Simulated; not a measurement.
# Sm2O2I2, r2SCAN with spin-orbit coupling: a self-consistent calculation at fixed positions

Program: an electronic-structure code (development build), plane waves with its own PAW datasets. The cell is a known structure type with other elements put in, at an estimated volume. It was generated, and needn't be a real material.

## Input

Lengths are in Å, energies in eV and positions fractional. Keys for the starting density, mixing and convergence are left out.

```yaml
crystal:
  lattice:
    - [4.101232, 0.0, 0.0]
    - [0.0, 4.101232, 0.0]
    - [0.0, 0.0, 9.031814]
  atoms:
    - { symbol: Sm, position: [0.0, 0.5, 0.135], spin: 5, spin_axis: [0.0, 0.0, 1.0] }
    - { symbol: Sm, position: [0.5, 0.0, 0.865], spin: 5, spin_axis: [0.0, 0.0, 1.0] }
    - { symbol: O, position: [0.0, 0.0, 0.0] }
    - { symbol: O, position: [0.5, 0.5, 0.0] }
    - { symbol: I, position: [0.0, 0.5, 0.66] }
    - { symbol: I, position: [0.5, 0.0, 0.34] }
kpoints:
  mp_grid: { grid: [5, 5, 2], shift: [0.5, 0.5, 0.0] }
magnetization:
  noncollinear: true
  spin_orbit: true
scf:
  occupations: { method: cold, width: 0.1853 }
hamiltonian:
  pseudopotentials: { kind: paw_fr }
  xc: r2scan
basis:
  ecutwfc: 500
```

## Result

- Free energy: -32661.3696 eV per cell, -5443.5616 eV per atom (its zero depends on the PAW datasets)
- Energy extrapolated to zero smearing: -32661.3699 eV per cell
- Valence electrons: 78
- k-points at the start of the run: 12
- Spin: spinor wavefunctions
- Total spin moment of the cell: about (0.0, 0.0, 10.0) μB

Electrons near each atom are the smooth valence density's integral over a sphere (radii in Å: Sm 1.40, O 0.95, I 1.40). The spheres may overlap, only waves up to 11 Å⁻¹ are summed, and the values aren't ionic charges. The spin moments are the program's own, under a smooth weight round each atom that overlaps its neighbours', so an atom can show some of a neighbour's spin and they needn't add up to the total.

| Atom | Electrons | Spin moment (x, y, z), μB |
|---|---|---|
| Sm 1 | 13.57 | 0.00, 0.00, 4.87 |
| Sm 2 | 13.57 | 0.00, 0.00, 4.87 |
| O 3 | 5.69 | 0.00, 0.00, 0.00 |
| O 4 | 5.69 | 0.00, 0.00, 0.00 |
| I 5 | 15.14 | 0.00, 0.00, -0.05 |
| I 6 | 15.14 | 0.00, 0.00, -0.05 |

Long-wave Fourier components of the smooth valence density, as its integral over the cell times exp(-iG·r), in electrons:

| h k l | d, Å | Re | Im |
|---|---|---|---|
| 0 0 1 | 9.032 | 14.0 | 0.00 |
| 0 0 2 | 4.516 | -3.23 | 0.00 |
| 0 1 1 | 3.734 | 0.00 | -4.81 |
| 0 1 -1 | 3.734 | 0.00 | 4.81 |
| 1 0 1 | 3.734 | 0.00 | 4.81 |
| 1 0 -1 | 3.734 | 0.00 | -4.81 |
| 0 1 2 | 3.036 | 0.00 | 35.9 |
| 0 1 -2 | 3.036 | 0.00 | -35.9 |
| 1 0 2 | 3.036 | 0.00 | -35.9 |
| 1 0 -2 | 3.036 | 0.00 | 35.9 |
| 0 0 3 | 3.011 | 14.8 | 0.00 |
| 1 1 0 | 2.900 | -27.2 | 0.00 |
| 1 -1 0 | 2.900 | -27.2 | 0.00 |
| 1 1 1 | 2.761 | 8.17 | 0.00 |

A later search on this cell and these settings reached a state 69 meV per atom lower, so the state above isn't the ground state. An open f shell has many self-consistent states, and a run often ends in a higher one.
